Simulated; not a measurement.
# Sc2Fe2Pb6, r2SCAN +U: a self-consistent calculation at fixed positions

Program: an electronic-structure code (development build), plane waves with its own PAW datasets. The cell is a known structure type with other elements put in, at an estimated volume. It was generated, and needn't be a real material.

## Input

Lengths are in Å, energies in eV and positions fractional. Keys for the starting density, mixing and convergence are left out.

```yaml
crystal:
  lattice:
    - [3.444391, 5.965859, 0.0]
    - [-3.444391, 5.965859, 0.0]
    - [0.0, -3.977235, 6.157895]
  atoms:
    - { symbol: Sc, position: [0.2105, 0.2105, 0.6315], spin: 0.0 }
    - { symbol: Sc, position: [0.7105, 0.7105, 0.1315], spin: 0.0 }
    - { symbol: Fe, position: [0.0, 0.0, 0.0], spin: 4.0 }
    - { symbol: Fe, position: [0.5, 0.5, 0.5], spin: 4.0 }
    - { symbol: Pb, position: [0.1205, 0.3997, 0.3135], spin: 0.0 }
    - { symbol: Pb, position: [0.7933, 0.1205, 0.3135], spin: 0.0 }
    - { symbol: Pb, position: [0.3997, 0.7933, 0.3135], spin: 0.0 }
    - { symbol: Pb, position: [0.2933, 0.8997, 0.8135], spin: 0.0 }
    - { symbol: Pb, position: [0.8997, 0.6205, 0.8135], spin: 0.0 }
    - { symbol: Pb, position: [0.6205, 0.2933, 0.8135], spin: 0.0 }
kpoints:
  mp_grid: { grid: [3, 3, 3], shift: [0.0, 0.0, 0.0] }
magnetization:
  spin_polarized: true
  magnetic_field: 16.97
scf:
  occupations: { method: fermi_dirac }
hamiltonian:
  pseudopotentials: { kind: paw }
  xc: r2scan
  hubbard:
    projectors: all-electron-ortho-atomic
    sites: [{ species: Fe, l: d, u_eff: 6.1 }]
basis:
  ecutwfc: 500
```

## Result

- Free energy: -84769.2723 eV per cell, -8476.9272 eV per atom (its zero depends on the PAW datasets)
- Energy extrapolated to zero smearing: -84769.1721 eV per cell
- Valence electrons: 138
- k-points at the start of the run: 6
- Spin: collinear
- Total spin moment of the cell: about 6.1 μB

Electrons near each atom are the smooth valence density's integral over a sphere (radii in Å: Sc 1.40, Fe 1.40, Pb 1.40). The spheres may overlap, only waves up to 11 Å⁻¹ are summed, and the values aren't ionic charges. The spin moments are the program's own, from other spheres that don't overlap.

| Atom | Electrons | Spin moment, μB |
|---|---|---|
| Sc 1 | 9.77 | 0.01 |
| Sc 2 | 9.77 | 0.01 |
| Fe 3 | 15.47 | 2.96 |
| Fe 4 | 15.47 | 2.96 |
| Pb 5 | 12.21 | -0.01 |
| Pb 6 | 12.21 | -0.01 |
| Pb 7 | 12.21 | -0.01 |
| Pb 8 | 12.21 | -0.01 |
| Pb 9 | 12.21 | -0.01 |
| Pb 10 | 12.21 | -0.01 |

Long-wave Fourier components of the smooth valence density, as its integral over the cell times exp(-iG·r), in electrons:

| h k l | d, Å | Re | Im |
|---|---|---|---|
| 0 1 -1 | 5.011 | 17.3 | 14.7 |
| 1 0 -1 | 5.011 | 17.3 | 14.7 |
| 1 1 0 | 5.011 | 17.3 | -14.7 |
| 0 1 1 | 3.652 | 26.6 | 11.5 |
| 1 1 -2 | 3.652 | 26.6 | -11.5 |
| 1 0 1 | 3.652 | 26.6 | 11.5 |
| 1 2 -1 | 3.444 | 14.1 | 0.00 |
| 1 -1 0 | 3.444 | 14.1 | 0.00 |
| 2 1 -1 | 3.444 | 14.1 | 0.00 |
| 0 0 2 | 3.079 | -9.98 | 20.1 |
| 1 2 0 | 3.006 | 34.4 | -14.4 |
| 1 2 -2 | 3.006 | -34.4 | -14.4 |
| 1 -1 1 | 3.006 | 34.4 | -14.4 |
| 1 -1 -1 | 3.006 | -34.4 | -14.4 |

This state isn't known to be the ground state.
